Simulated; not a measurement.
# O6Ba2Te2, a composed functional: a self-consistent calculation at fixed positions

Program: an electronic-structure code (development build), plane waves with its own PAW datasets. The cell is a slab in vacuum. It was generated, and needn't be a real material.

## Input

Lengths are in Å, energies in eV and positions fractional. Keys for the starting density, mixing and convergence are left out.

```yaml
crystal:
  lattice:
    - [9.26998, 0.0, 0.0]
    - [-0.997488, 4.464671, 0.0]
    - [0.0, 0.0, 12.053074]
  atoms:
    - { symbol: O, position: [0.294479, 0.164013, 0.032321] }
    - { symbol: O, position: [0.265111, 0.654504, 0.343997] }
    - { symbol: O, position: [0.501573, 0.746665, 0.152453] }
    - { symbol: O, position: [0.088631, 0.075165, 0.206084] }
    - { symbol: O, position: [0.066075, 0.630226, 0.037574] }
    - { symbol: O, position: [0.727326, 0.275467, 0.13556] }
    - { symbol: Ba, position: [0.396536, 0.202493, 0.246126] }
    - { symbol: Ba, position: [0.960655, 0.519556, 0.301712] }
    - { symbol: Te, position: [0.085973, 0.060436, 0.050185] }
    - { symbol: Te, position: [0.696977, 0.862826, 0.12336] }
kpoints:
  mp_grid: { grid: [2, 4, 1], shift: [0.5, 0.0, 0.0] }
magnetization:
  spin_polarized: false
scf:
  occupations: { method: fermi_dirac, width: 0.0666 }
  lower_state_search: "off"
hamiltonian:
  pseudopotentials: { kind: paw }
  xc:
    exchange: { pbe: { weight: 1.0, kappa: 1.155, mu: 0.262 } }
    correlation: pbe
basis:
  ecutwfc: 420
```

## Result

- Free energy: -29476.8945 eV per cell, -2947.6895 eV per atom (its zero depends on the PAW datasets)
- Energy extrapolated to zero smearing: -29476.8081 eV per cell
- Valence electrons: 88
- k-points at the start of the run: 4
- Spin: not polarised

Electrons near each atom are the smooth valence density's integral over a sphere (radii in Å: O 0.95, Ba 1.40, Te 1.40). The spheres may overlap, only waves up to 11 Å⁻¹ are summed, and the values aren't ionic charges.

| Atom | Electrons |
|---|---|
| O 1 | 5.61 |
| O 2 | 5.41 |
| O 3 | 5.71 |
| O 4 | 5.71 |
| O 5 | 5.59 |
| O 6 | 5.67 |
| Ba 7 | 7.34 |
| Ba 8 | 7.31 |
| Te 9 | 14.61 |
| Te 10 | 14.67 |

Long-wave Fourier components of the smooth valence density, as the integral over the cell of the density times exp(-iG·r), in electrons:

| h k l | d, Å | Re | Im |
|---|---|---|---|
| 0 0 1 | 12.053 | 40.3 | -55.8 |
| 1 0 0 | 9.047 | 10.6 | -8.45 |
| 1 0 1 | 7.236 | 5.98 | -0.77 |
| 1 0 -1 | 7.236 | 8.21 | 1.91 |
| 0 0 2 | 6.027 | -1.35 | -30.9 |
| 1 0 2 | 5.016 | 23.2 | -2.54 |
| 1 0 -2 | 5.016 | -3.26 | -8.56 |
| 2 0 0 | 4.524 | -0.97 | -15.9 |
| 0 1 0 | 4.465 | 14.4 | 1.43 |
| 1 -1 0 | 4.403 | 9.18 | 1.72 |
| 2 0 1 | 4.235 | -6.06 | -18.8 |
| 2 0 -1 | 4.235 | 5.28 | -19.7 |
| 0 1 1 | 4.187 | 20.8 | -8.46 |
| 0 1 -1 | 4.187 | 16.6 | 3.69 |

This state isn't known to be the ground state.
